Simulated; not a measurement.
# CdPd, PBE: a self-consistent calculation at fixed positions

Program: an electronic-structure code (development build), plane waves with its own PAW datasets. The cell matches entry 1524979 of the Crystallography Open Database, at 1.022 times its volume per atom.

## Input

Lengths are in Å, energies in eV and positions fractional. Keys for the starting density, mixing and convergence are left out.

```yaml
crystal:
  lattice:
    - [3.049205, 0.0, 0.0]
    - [0.0, 3.049205, 0.0]
    - [0.0, 0.0, 3.656911]
  atoms:
    - { symbol: Cd, position: [0.0, 0.0, 0.0] }
    - { symbol: Pd, position: [0.5, 0.5, 0.5] }
kpoints:
  mp_grid: { grid: [6, 6, 5], shift: [0.0, 0.0, 0.5] }
magnetization:
  spin_polarized: false
scf:
  occupations: { method: fermi_dirac }
  lower_state_search: "off"
hamiltonian:
  pseudopotentials: { kind: paw }
  xc: pbe
basis:
  ecutwfc: 420
```

## Result

- Free energy: -15228.1151 eV per cell, -7614.0575 eV per atom (its zero depends on the PAW datasets)
- Energy extrapolated to zero smearing: -15228.1046 eV per cell
- Valence electrons: 38
- k-points at the start of the run: 30
- Spin: not polarised

Electrons near each atom are the smooth valence density's integral over a sphere (radii in Å: Cd 1.40, Pd 1.40). The spheres may overlap, only waves up to 11 Å⁻¹ are summed, and the values aren't ionic charges.

| Atom | Electrons |
|---|---|
| Cd 1 | 18.89 |
| Pd 2 | 17.27 |

Long-wave Fourier components of the smooth valence density, as its integral over the cell times exp(-iG·r), in electrons:

| h k l | d, Å | Re | Im |
|---|---|---|---|
| 0 0 1 | 3.657 | 1.74 | 0.00 |
| 0 1 0 | 3.049 | 1.79 | 0.00 |
| 1 0 0 | 3.049 | 1.79 | 0.00 |
| 0 1 1 | 2.342 | 20.1 | 0.00 |
| 0 1 -1 | 2.342 | 20.1 | 0.00 |
| 1 0 1 | 2.342 | 20.1 | 0.00 |
| 1 0 -1 | 2.342 | 20.1 | 0.00 |
| 1 1 0 | 2.156 | 18.3 | 0.00 |
| 1 -1 0 | 2.156 | 18.3 | 0.00 |
| 1 1 1 | 1.857 | 1.80 | 0.00 |
| 1 1 -1 | 1.857 | 1.80 | 0.00 |
| 1 -1 1 | 1.857 | 1.80 | 0.00 |
| 1 -1 -1 | 1.857 | 1.80 | 0.00 |
| 0 0 2 | 1.829 | 14.6 | 0.00 |

This state isn't known to be the ground state.
